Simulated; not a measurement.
# LiCs2F6Co, r2SCAN: a self-consistent calculation at fixed positions

Program: an electronic-structure code (development build), plane waves with its own PAW datasets. The cell is a known structure type with other elements put in, at an estimated volume. It was generated, and needn't be a real material.

## Input

Lengths are in Å, energies in eV and positions fractional. Keys for the starting density, mixing and convergence are left out.

```yaml
crystal:
  lattice:
    - [3.12362575, 5.41027552, 0.0]
    - [-3.12362575, 5.41027552, 0.0]
    - [0.0, 0.0, 5.08457599]
  atoms:
    - { symbol: Li, position: [0.0, 0.0, 0.5] }
    - { symbol: Cs, position: [0.3333, 0.3333, 0.2699] }
    - { symbol: Cs, position: [0.6666, 0.6667, 0.7301] }
    - { symbol: F, position: [0.1388, 0.1392, 0.7618] }
    - { symbol: F, position: [0.722, 0.1388, 0.7618] }
    - { symbol: F, position: [0.1392, 0.722, 0.7618] }
    - { symbol: F, position: [0.278, 0.8608, 0.2382] }
    - { symbol: F, position: [0.8608, 0.8612, 0.2382] }
    - { symbol: F, position: [0.8612, 0.278, 0.2382] }
    - { symbol: Co, position: [0.0, 0.0, 0.0] }
  symmetry: { detect: false, time_reversal: true }
kpoints:
  mp_grid: { grid: [4, 4, 4], shift: [0.0, 0.0, 0.0] }
magnetization:
  spin_polarized: true
scf:
  occupations: { method: fermi_dirac, width: 0.0899 }
  lower_state_search: "off"
hamiltonian:
  pseudopotentials: { kind: paw }
  xc: r2scan
basis:
  ecutwfc: 500
```

## Result

- Free energy: -21577.4797 eV per cell, -2157.7480 eV per atom (its zero depends on the PAW datasets)
- Energy extrapolated to zero smearing: -21577.4797 eV per cell
- Valence electrons: 80
- k-points at the start of the run: 36
- Spin: collinear, with every site's spin moment under 0.01 μB

Electrons near each atom are the smooth valence density's integral over a sphere (radii in Å: Li 1.40, Cs 1.40, F 0.96, Co 1.39). The spheres may overlap, only waves up to 11 Å⁻¹ are summed, and the values aren't ionic charges.

| Atom | Electrons |
|---|---|
| Li 1 | 3.69 |
| Cs 2 | 6.68 |
| Cs 3 | 6.68 |
| F 4 | 6.72 |
| F 5 | 6.72 |
| F 6 | 6.72 |
| F 7 | 6.72 |
| F 8 | 6.72 |
| F 9 | 6.72 |
| Co 10 | 17.17 |

Long-wave Fourier components of the smooth valence density, as its integral over the cell times exp(-iG·r), in electrons:

| h k l | d, Å | Re | Im |
|---|---|---|---|
| 0 1 0 | 5.410 | 25.9 | 0.00 |
| 1 0 0 | 5.410 | 25.9 | 0.00 |
| 1 1 0 | 5.410 | 25.9 | 0.00 |
| 0 0 1 | 5.085 | 13.9 | 0.00 |
| 0 1 1 | 3.705 | 12.2 | 0.00 |
| 0 1 -1 | 3.705 | 13.6 | 0.00 |
| 1 0 1 | 3.705 | 12.2 | 0.00 |
| 1 0 -1 | 3.705 | 13.6 | 0.00 |
| 1 1 1 | 3.705 | 13.6 | 0.00 |
| 1 1 -1 | 3.705 | 12.2 | 0.00 |
| 1 -1 0 | 3.124 | 12.6 | 0.05 |
| 1 2 0 | 3.124 | 12.6 | 0.06 |
| 2 1 0 | 3.124 | 12.6 | -0.05 |
| 0 2 0 | 2.705 | -2.31 | 0.00 |

This state isn't known to be the ground state.
